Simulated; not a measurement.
# Zn3Zr, a composed functional: a self-consistent calculation at fixed positions

Program: an electronic-structure code (development build), plane waves with its own PAW datasets. The cell is a known structure type with other elements put in, at an estimated volume. It was generated, and needn't be a real material.

## Input

Lengths are in Å, energies in eV and positions fractional. Keys for the starting density, mixing and convergence are left out.

```yaml
crystal:
  lattice:
    - [3.866496, 0.0, 0.0]
    - [0.0, 3.866496, 0.0]
    - [0.0, 0.0, 3.771828]
  atoms:
    - { symbol: Zn, position: [0.0, 0.5, 0.5] }
    - { symbol: Zn, position: [0.5, 0.0, 0.5] }
    - { symbol: Zn, position: [0.5, 0.5, 0.0] }
    - { symbol: Zr, position: [0.0, 0.0, 0.0] }
kpoints:
  mp_grid: { grid: [5, 5, 5], shift: [0.5, 0.5, 0.5] }
magnetization:
  spin_polarized: false
scf:
  occupations: { method: cold, width: 0.0936 }
  lower_state_search: "off"
hamiltonian:
  pseudopotentials: { kind: paw }
  xc: { exchange: slater, correlation: vwn5 }
basis:
  ecutwfc: 420
```

## Result

- Free energy: -13818.5907 eV per cell, -3454.6477 eV per atom (its zero depends on the PAW datasets)
- Energy extrapolated to zero smearing: -13818.5921 eV per cell
- Valence electrons: 48
- k-points at the start of the run: 18
- Spin: not polarised

Electrons near each atom are the smooth valence density's integral over a sphere (radii in Å: Zn 1.40, Zr 1.40). The spheres may overlap, only waves up to 11 Å⁻¹ are summed, and the values aren't ionic charges.

| Atom | Electrons |
|---|---|
| Zn 1 | 11.73 |
| Zn 2 | 11.73 |
| Zn 3 | 11.73 |
| Zr 4 | 10.37 |

Long-wave Fourier components of the smooth valence density, as the integral over the cell of the density times exp(-iG·r), in electrons:

| h k l | d, Å | Re | Im |
|---|---|---|---|
| 0 1 0 | 3.866 | -1.86 | 0.00 |
| 1 0 0 | 3.866 | -1.86 | 0.00 |
| 0 0 1 | 3.772 | -1.93 | 0.00 |
| 1 1 0 | 2.734 | -2.76 | 0.00 |
| 1 -1 0 | 2.734 | -2.76 | 0.00 |
| 0 1 1 | 2.700 | -2.79 | 0.00 |
| 0 1 -1 | 2.700 | -2.79 | 0.00 |
| 1 0 1 | 2.700 | -2.79 | 0.00 |
| 1 0 -1 | 2.700 | -2.79 | 0.00 |
| 1 1 1 | 2.214 | 24.4 | 0.00 |
| 1 1 -1 | 2.214 | 24.4 | 0.00 |
| 1 -1 1 | 2.214 | 24.4 | 0.00 |
| 1 -1 -1 | 2.214 | 24.4 | 0.00 |
| 0 2 0 | 1.933 | 21.4 | 0.00 |

This state isn't known to be the ground state.
